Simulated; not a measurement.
# K4Fe2F9O, r2SCAN: a self-consistent calculation at fixed positions

Program: an electronic-structure code (development build), plane waves with its own PAW datasets. The cell is a crystal's, with a point defect. It was generated, and needn't be a real material.

## Input

Lengths are in Å, energies in eV and positions fractional. Keys for the starting density, mixing and convergence are left out.

```yaml
crystal:
  lattice:
    - [0.018076, 5.649308, -0.068936]
    - [6.628052, -2.804008, 0.038276]
    - [3.504042, 0.088388, -6.453938]
  atoms:
    - { symbol: K, position: [0.470706, 0.942471, 0.24309] }
    - { symbol: K, position: [0.512858, 0.032642, 0.75187] }
    - { symbol: K, position: [0.153745, 0.328631, 0.235384] }
    - { symbol: K, position: [0.82773, 0.672533, 0.771262] }
    - { symbol: Fe, position: [0.171782, 0.371283, 0.718468] }
    - { symbol: Fe, position: [0.820784, 0.623936, 0.285142] }
    - { symbol: F, position: [0.498883, 0.51258, 0.481036] }
    - { symbol: F, position: [0.006338, 0.49121, 0.497733] }
    - { symbol: F, position: [0.052698, 0.110914, 0.681011] }
    - { symbol: F, position: [0.927168, 0.874802, 0.331319] }
    - { symbol: F, position: [0.346504, 0.684307, 0.695676] }
    - { symbol: F, position: [0.667486, 0.314089, 0.321108] }
    - { symbol: F, position: [0.372191, 0.275248, 0.911581] }
    - { symbol: F, position: [0.105059, 0.734251, 0.094463] }
    - { symbol: O, position: [0.628832, 0.719124, 0.091469] }
    - { symbol: F, position: [0.889124, 0.269832, 0.907858] }
kpoints:
  mp_grid: { grid: [4, 3, 3], shift: [0.0, 0.0, 0.5] }
magnetization:
  spin_polarized: false
scf:
  occupations: { method: gaussian, width: 0.1786 }
  lower_state_search: "off"
hamiltonian:
  pseudopotentials: { kind: paw }
  xc: r2scan
total_charge: 1
basis:
  ecutwfc: 500
```

## Result

- Free energy: -23011.2065 eV per cell, -1438.2004 eV per atom (its zero depends on the PAW datasets)
- Energy extrapolated to zero smearing: -23011.0095 eV per cell
- Valence electrons: 136
- k-points at the start of the run: 19
- Spin: not polarised

Electrons near each atom are the smooth valence density's integral over a sphere (radii in Å: K 1.40, Fe 1.40, F 0.96, O 0.95). The spheres may overlap, only waves up to 11 Å⁻¹ are summed, and the values aren't ionic charges.

| Atom | Electrons |
|---|---|
| K 1 | 7.82 |
| K 2 | 7.82 |
| K 3 | 7.81 |
| K 4 | 7.81 |
| Fe 5 | 16.39 |
| Fe 6 | 16.70 |
| F 7 | 6.72 |
| F 8 | 6.72 |
| F 9 | 6.68 |
| F 10 | 6.69 |
| F 11 | 6.67 |
| F 12 | 6.68 |
| F 13 | 6.68 |
| F 14 | 6.73 |
| O 15 | 5.40 |
| F 16 | 6.71 |

Long-wave Fourier components of the smooth valence density, as its integral over the cell times exp(-iG·r), in electrons:

| h k l | d, Å | Re | Im |
|---|---|---|---|
| 0 0 1 | 6.455 | -6.77 | 0.04 |
| 0 1 1 | 5.969 | 32.9 | 0.99 |
| 0 1 0 | 5.835 | -24.9 | 0.37 |
| 1 -1 0 | 5.096 | 7.66 | 1.57 |
| 1 0 0 | 5.072 | 12.5 | 0.18 |
| 1 0 1 | 4.522 | 21.0 | -1.55 |
| 1 -1 -1 | 4.420 | 22.7 | -2.02 |
| 1 -1 1 | 3.680 | -28.0 | -1.06 |
| 0 1 2 | 3.657 | 7.50 | -4.55 |
| 1 0 -1 | 3.607 | -26.2 | -1.30 |
| 0 1 -1 | 3.565 | -9.04 | -2.48 |
| 1 1 1 | 3.478 | -3.91 | 0.15 |
| 1 -2 -1 | 3.445 | -10.2 | 1.53 |
| 0 2 1 | 3.317 | -20.0 | -0.21 |

This state isn't known to be the ground state.
